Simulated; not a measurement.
# Sb2P6, a composed functional: a self-consistent calculation at fixed positions

Program: an electronic-structure code (development build), plane waves with its own PAW datasets. The cell is a known structure type with other elements put in, at an estimated volume. It was generated, and needn't be a real material.

## Input

Lengths are in Å, energies in eV and positions fractional. Keys for the starting density, mixing and convergence are left out.

```yaml
crystal:
  lattice:
    - [3.696168, 2.133984, 3.471431]
    - [-3.696168, 2.133984, 3.471431]
    - [0.0, -4.267968, 3.471431]
  atoms:
    - { symbol: Sb, position: [0.269, 0.269, 0.269] }
    - { symbol: Sb, position: [0.731, 0.731, 0.731] }
    - { symbol: P, position: [0.797, 0.252, 0.797] }
    - { symbol: P, position: [0.797, 0.797, 0.252] }
    - { symbol: P, position: [0.252, 0.797, 0.797] }
    - { symbol: P, position: [0.203, 0.748, 0.203] }
    - { symbol: P, position: [0.748, 0.203, 0.203] }
    - { symbol: P, position: [0.203, 0.203, 0.748] }
kpoints:
  mp_grid: { grid: [2, 2, 2], shift: [0, 0, 0] }
magnetization:
  spin_polarized: false
scf:
  occupations: { method: fermi_dirac }
hamiltonian:
  pseudopotentials: { kind: paw }
  xc: { preset: r2scan0, exx: 0.364 }
basis:
  ecutwfc: 500
```

## Result

The hybrid ran on the mesh above. Its free energy and density were then corrected to a 4×4×4 mesh, by adding the change that an r2SCAN run showed between the two meshes.

- Free energy: -17549.4509 eV per cell, -2193.6814 eV per atom (its zero depends on the PAW datasets)
- Valence electrons: 60
- k-points at the start of the run: 4
- Spin: not polarised

Electrons near each atom are the smooth valence density's integral over a sphere (radii in Å: Sb 1.40, P 1.39). The spheres may overlap, only waves up to 11 Å⁻¹ are summed, and the values aren't ionic charges.

| Atom | Electrons |
|---|---|
| Sb 1 | 13.10 |
| Sb 2 | 13.10 |
| P 3 | 4.68 |
| P 4 | 4.68 |
| P 5 | 4.68 |
| P 6 | 4.68 |
| P 7 | 4.68 |
| P 8 | 4.68 |

Long-wave Fourier components of the smooth valence density, as its integral over the cell times exp(-iG·r), in electrons:

| h k l | d, Å | Re | Im |
|---|---|---|---|
| 0 0 1 | 5.454 | 1.19 | 0.00 |
| 0 1 0 | 5.454 | 1.19 | 0.00 |
| 1 0 0 | 5.454 | 1.19 | 0.00 |
| 1 0 1 | 4.040 | -15.0 | 0.00 |
| 0 1 1 | 4.040 | -15.0 | 0.00 |
| 1 1 0 | 4.040 | -15.0 | 0.00 |
| 0 1 -1 | 3.696 | 16.0 | 0.00 |
| 1 0 -1 | 3.696 | 16.0 | 0.00 |
| 1 -1 0 | 3.696 | 16.0 | 0.00 |
| 1 1 1 | 3.471 | 14.2 | 0.00 |
| 1 1 -1 | 3.060 | -4.19 | 0.00 |
| 1 -1 1 | 3.060 | -4.19 | 0.00 |
| 1 -1 -1 | 3.060 | -4.19 | 0.00 |
| 0 0 2 | 2.727 | -23.3 | 0.00 |

This state isn't known to be the ground state.
